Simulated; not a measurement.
# Zn2F12Sn2, a composed functional: a self-consistent calculation at fixed positions

Program: an electronic-structure code (development build), plane waves with its own PAW datasets. The cell is a slab in vacuum. It was generated, and needn't be a real material.

## Input

Lengths are in Å, energies in eV and positions fractional. Keys for the starting density, mixing and convergence are left out.

```yaml
crystal:
  lattice:
    - [5.444015, 0.0, 0.0]
    - [2.392807, 4.59403, 0.0]
    - [0.0, 0.0, 24.63881039]
  atoms:
    - { symbol: Zn, position: [0.744602, 0.747501, 0.45904772] }
    - { symbol: Zn, position: [0.017326, 0.147242, 0.6382829] }
    - { symbol: F, position: [0.359452, 0.288863, 0.37962148] }
    - { symbol: F, position: [0.614487, 0.686523, 0.54487632] }
    - { symbol: F, position: [0.291142, 0.790175, 0.41112356] }
    - { symbol: F, position: [0.698173, 0.132975, 0.57732055] }
    - { symbol: F, position: [0.532596, 0.264475, 0.47549674] }
    - { symbol: F, position: [0.799679, 0.60349, 0.65501581] }
    - { symbol: F, position: [0.803726, 0.951461, 0.38847801] }
    - { symbol: F, position: [0.162206, 0.29019, 0.55793524] }
    - { symbol: F, position: [0.7794, 0.46707, 0.34498419] }
    - { symbol: F, position: [0.04603, 0.861551, 0.51615995] }
    - { symbol: F, position: [0.019792, 0.239603, 0.44558748] }
    - { symbol: F, position: [0.247749, 0.596546, 0.61962908] }
    - { symbol: Sn, position: [0.081114, 0.089526, 0.37677015] }
    - { symbol: Sn, position: [0.365738, 0.444526, 0.54752388] }
kpoints:
  mp_grid: { grid: [4, 4, 1], shift: [0.5, 0.0, 0.0] }
magnetization:
  spin_polarized: false
scf:
  occupations: { method: fermi_dirac }
  lower_state_search: "off"
hamiltonian:
  pseudopotentials: { kind: paw }
  xc: { exchange: rpbe, correlation: vwn5 }
efield:
  axis: 3
  dipole_correction: true
  amplitude: -0.189
basis:
  ecutwfc: 420
```

## Result

- Free energy: -28729.3724 eV per cell, -1795.5858 eV per atom (its zero depends on the PAW datasets)
- Energy extrapolated to zero smearing: -28729.3649 eV per cell
- Valence electrons: 136
- k-points at the start of the run: 8
- Spin: not polarised

Electrons near each atom are the smooth valence density's integral over a sphere (radii in Å: Zn 1.40, F 0.96, Sn 1.40). The spheres may overlap, only waves up to 11 Å⁻¹ are summed, and the values aren't ionic charges.

| Atom | Electrons |
|---|---|
| Zn 1 | 10.51 |
| Zn 2 | 10.47 |
| F 3 | 6.64 |
| F 4 | 6.66 |
| F 5 | 6.93 |
| F 6 | 6.76 |
| F 7 | 6.72 |
| F 8 | 6.58 |
| F 9 | 6.75 |
| F 10 | 6.95 |
| F 11 | 6.66 |
| F 12 | 6.67 |
| F 13 | 6.82 |
| F 14 | 6.75 |
| Sn 15 | 13.51 |
| Sn 16 | 13.49 |

Long-wave Fourier components of the smooth valence density, as the integral over the cell of the density times exp(-iG·r), in electrons:

| h k l | d, Å | Re | Im |
|---|---|---|---|
| 0 0 1 | 24.639 | -111 | -2.76 |
| 0 0 2 | 12.319 | 53.1 | 4.17 |
| 0 0 3 | 8.213 | 3.91 | -2.91 |
| 0 0 4 | 6.160 | -31.2 | -1.62 |
| 0 0 5 | 4.928 | 24.6 | 8.33 |
| 1 0 0 | 4.828 | 14.0 | 0.46 |
| 1 0 1 | 4.738 | -5.78 | 1.59 |
| 1 0 -1 | 4.738 | -9.32 | 0.62 |
| 0 1 0 | 4.594 | -2.01 | -11.9 |
| 1 1 0 | 4.535 | 6.06 | -3.64 |
| 0 1 1 | 4.516 | -0.92 | -1.33 |
| 0 1 -1 | 4.516 | 3.06 | 18.0 |
| 1 0 2 | 4.495 | -10.3 | -1.40 |
| 1 0 -2 | 4.495 | -3.10 | -4.93 |

This state isn't known to be the ground state.
